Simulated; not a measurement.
# NdAg2, r2SCAN +U: a self-consistent calculation at fixed positions

Program: an electronic-structure code (development build), plane waves with its own PAW datasets. The cell is a crystal's, with a point defect. It was generated, and needn't be a real material.

## Input

Lengths are in Å, energies in eV and positions fractional. Keys for the starting density, mixing and convergence are left out.

```yaml
crystal:
  lattice:
    - [-0.087111, 3.615043, 3.618504]
    - [3.546659, -0.033533, 3.564926]
    - [3.565844, 3.58065, -0.052718]
  atoms:
    - { symbol: Nd, position: [0.521247, 0.473441, 0.556135] }
    - { symbol: Ag, position: [0.321212, 0.282791, 0.209763] }
    - { symbol: Ag, position: [0.647455, 0.769351, 0.760829] }
kpoints:
  mp_grid: { grid: [4, 4, 4], shift: [0.0, 0.5, 0.5] }
magnetization:
  spin_polarized: false
scf:
  occupations: { method: fermi_dirac }
hamiltonian:
  pseudopotentials: { kind: paw }
  xc: r2scan
  hubbard:
    projectors: all-electron-ortho-atomic
    sites: [{ species: Nd, l: f, u_eff: 6.62 }]
basis:
  ecutwfc: 500
```

## Result

- Free energy: -22547.1503 eV per cell, -7515.7168 eV per atom (its zero depends on the PAW datasets)
- Energy extrapolated to zero smearing: -22547.1200 eV per cell
- Valence electrons: 52
- k-points at the start of the run: 32
- Spin: not polarised

Electrons near each atom are the smooth valence density's integral over a sphere (radii in Å: Nd 1.40, Ag 1.40). The spheres may overlap, only waves up to 11 Å⁻¹ are summed, and the values aren't ionic charges.

| Atom | Electrons |
|---|---|
| Nd 1 | 11.70 |
| Ag 2 | 18.09 |
| Ag 3 | 18.13 |

Eigenvalues of the Hubbard occupation matrices (for one spin):

- Nd 1 4f: 0.00 0.00 0.00 0.00 0.01 0.93 0.98

Long-wave Fourier components of the smooth valence density, as its integral over the cell times exp(-iG·r), in electrons:

| h k l | d, Å | Re | Im |
|---|---|---|---|
| 1 0 0 | 4.237 | -25.0 | -0.34 |
| 0 0 1 | 4.183 | -3.65 | 3.56 |
| 0 1 0 | 4.154 | -10.2 | -1.28 |
| 1 1 1 | 4.102 | 4.08 | 3.13 |
| 1 1 0 | 3.617 | -15.5 | 1.82 |
| 1 0 1 | 3.614 | -18.7 | -8.82 |
| 0 1 1 | 3.598 | -20.2 | 0.49 |
| 1 0 -1 | 2.589 | 22.5 | 1.31 |
| 1 -1 0 | 2.574 | 24.2 | 3.40 |
| 0 1 -1 | 2.557 | 25.7 | -2.80 |
| 2 1 1 | 2.556 | 17.3 | -0.85 |
| 1 1 2 | 2.526 | 25.1 | -0.74 |
| 1 2 1 | 2.514 | 24.4 | -3.42 |
| 2 1 0 | 2.201 | 13.0 | 0.96 |

This state isn't known to be the ground state.
